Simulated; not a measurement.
# PdCo3N, HSE06: a self-consistent calculation at fixed positions

Program: an electronic-structure code (development build), plane waves with its own PAW datasets. The cell is a known structure type with other elements put in, at an estimated volume. It was generated, and needn't be a real material.

## Input

Lengths are in Å, energies in eV and positions fractional. Keys for the starting density, mixing and convergence are left out.

```yaml
crystal:
  lattice:
    - [3.793789, 0.0, 0.0]
    - [0.0, 3.793789, 0.0]
    - [0.0, 0.0, 3.793789]
  atoms:
    - { symbol: Pd, position: [0.0, 0.0, 0.0], spin: 1.0 }
    - { symbol: Co, position: [0.0, 0.5, 0.5], spin: 3.0 }
    - { symbol: Co, position: [0.5, 0.0, 0.5], spin: 3.0 }
    - { symbol: Co, position: [0.5, 0.5, 0.0], spin: 3.0 }
    - { symbol: "N", position: [0.5, 0.5, 0.5], spin: 0.0 }
kpoints:
  mp_grid: { grid: [5, 5, 5], shift: [0, 0, 0] }
magnetization:
  spin_polarized: true
scf:
  occupations: { method: fermi_dirac }
hamiltonian:
  pseudopotentials: { kind: paw }
  xc: hse06
basis:
  ecutwfc: 420
```

## Result

- Free energy: -22732.3470 eV per cell, -4546.4694 eV per atom (its zero depends on the PAW datasets)
- Energy extrapolated to zero smearing: -22732.3366 eV per cell
- Valence electrons: 74
- k-points at the start of the run: 10
- Spin: collinear
- Total spin moment of the cell: about 6.0 μB

Electrons near each atom are the smooth valence density's integral over a sphere (radii in Å: Pd 1.40, Co 1.39, N 1.02). The spheres may overlap, only waves up to 11 Å⁻¹ are summed, and the values aren't ionic charges. The spin moments are the program's own, from other spheres that don't overlap.

| Atom | Electrons | Spin moment, μB |
|---|---|---|
| Pd 1 | 17.64 | 0.21 |
| Co 2 | 17.22 | 1.99 |
| Co 3 | 17.25 | 1.91 |
| Co 4 | 17.25 | 1.91 |
| N 5 | 5.26 | -0.01 |

Long-wave Fourier components of the smooth valence density, as its integral over the cell times exp(-iG·r), in electrons:

| h k l | d, Å | Re | Im |
|---|---|---|---|
| 0 0 1 | 3.794 | -4.08 | 0.00 |
| 0 1 0 | 3.794 | -4.08 | 0.00 |
| 1 0 0 | 3.794 | -4.11 | 0.00 |
| 0 1 1 | 2.683 | 1.80 | 0.00 |
| 0 1 -1 | 2.683 | 1.83 | 0.00 |
| 1 0 1 | 2.683 | 1.83 | 0.00 |
| 1 0 -1 | 2.683 | 1.86 | 0.00 |
| 1 1 0 | 2.683 | 1.83 | 0.00 |
| 1 -1 0 | 2.683 | 1.86 | 0.00 |
| 1 1 1 | 2.190 | 36.9 | 0.00 |
| 1 1 -1 | 2.190 | 36.8 | 0.00 |
| 1 -1 1 | 2.190 | 36.8 | 0.00 |
| 1 -1 -1 | 2.190 | 36.9 | 0.00 |
| 0 0 2 | 1.897 | 36.1 | 0.00 |

This state isn't known to be the ground state. A hybrid can settle in a wrong state on a partly filled d or f shell, so these values are doubtful.
